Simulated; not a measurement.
# Ti2As2, PBE: a self-consistent calculation at fixed positions

Program: an electronic-structure code (development build), plane waves with its own PAW datasets. The cell is a known structure type with other elements put in, then strained and with its atoms displaced. It was generated, and needn't be a real material.

## Input

Lengths are in Å, energies in eV and positions fractional. Keys for the starting density, mixing and convergence are left out.

```yaml
crystal:
  lattice:
    - [1.796825, 3.287582, 0.162589]
    - [-1.888209, 3.340342, 0.143284]
    - [0.029387, 0.268821, 6.091739]
  atoms:
    - { symbol: Ti, position: [0.344849, 0.312707, 0.286696] }
    - { symbol: Ti, position: [0.719156, 0.616688, 0.753971] }
    - { symbol: As, position: [0.122636, 0.86022, 0.991166] }
    - { symbol: As, position: [0.991435, 0.024022, 0.497469] }
kpoints:
  mp_grid: { grid: [6, 6, 3], shift: [0.5, 0.5, 0.5] }
magnetization:
  spin_polarized: false
scf:
  occupations: { method: fermi_dirac }
  lower_state_search: "off"
hamiltonian:
  pseudopotentials: { kind: paw }
  xc: pbe
basis:
  ecutwfc: 420
```

## Result

- Free energy: -14713.5708 eV per cell, -3678.3927 eV per atom (its zero depends on the PAW datasets)
- Energy extrapolated to zero smearing: -14713.5141 eV per cell
- Valence electrons: 54
- k-points at the start of the run: 54
- Spin: not polarised

Electrons near each atom are the smooth valence density's integral over a sphere (radii in Å: Ti 1.40, As 1.40). The spheres may overlap, only waves up to 11 Å⁻¹ are summed, and the values aren't ionic charges.

| Atom | Electrons |
|---|---|
| Ti 1 | 10.94 |
| Ti 2 | 10.95 |
| As 3 | 14.34 |
| As 4 | 14.45 |

Long-wave Fourier components of the smooth valence density, as its integral over the cell times exp(-iG·r), in electrons:

| h k l | d, Å | Re | Im |
|---|---|---|---|
| 0 0 1 | 6.072 | -2.13 | 0.81 |
| 1 1 0 | 3.303 | 13.0 | -0.07 |
| 0 1 0 | 3.257 | 8.51 | 4.63 |
| 1 0 0 | 3.179 | 12.2 | -5.59 |
| 0 0 2 | 3.036 | 6.43 | 5.16 |
| 1 1 1 | 3.018 | 13.0 | 1.05 |
| 0 1 1 | 2.912 | -14.6 | 8.38 |
| 1 0 1 | 2.881 | -14.1 | -3.17 |
| 0 1 -1 | 2.831 | 8.33 | 12.9 |
| 1 1 -1 | 2.797 | -10.6 | 0.00 |
| 1 0 -1 | 2.756 | 9.82 | -8.27 |
| 1 1 2 | 2.343 | 20.4 | 0.31 |
| 0 1 2 | 2.260 | 20.6 | 5.61 |
| 1 0 2 | 2.257 | 20.1 | -7.10 |

This state isn't known to be the ground state.
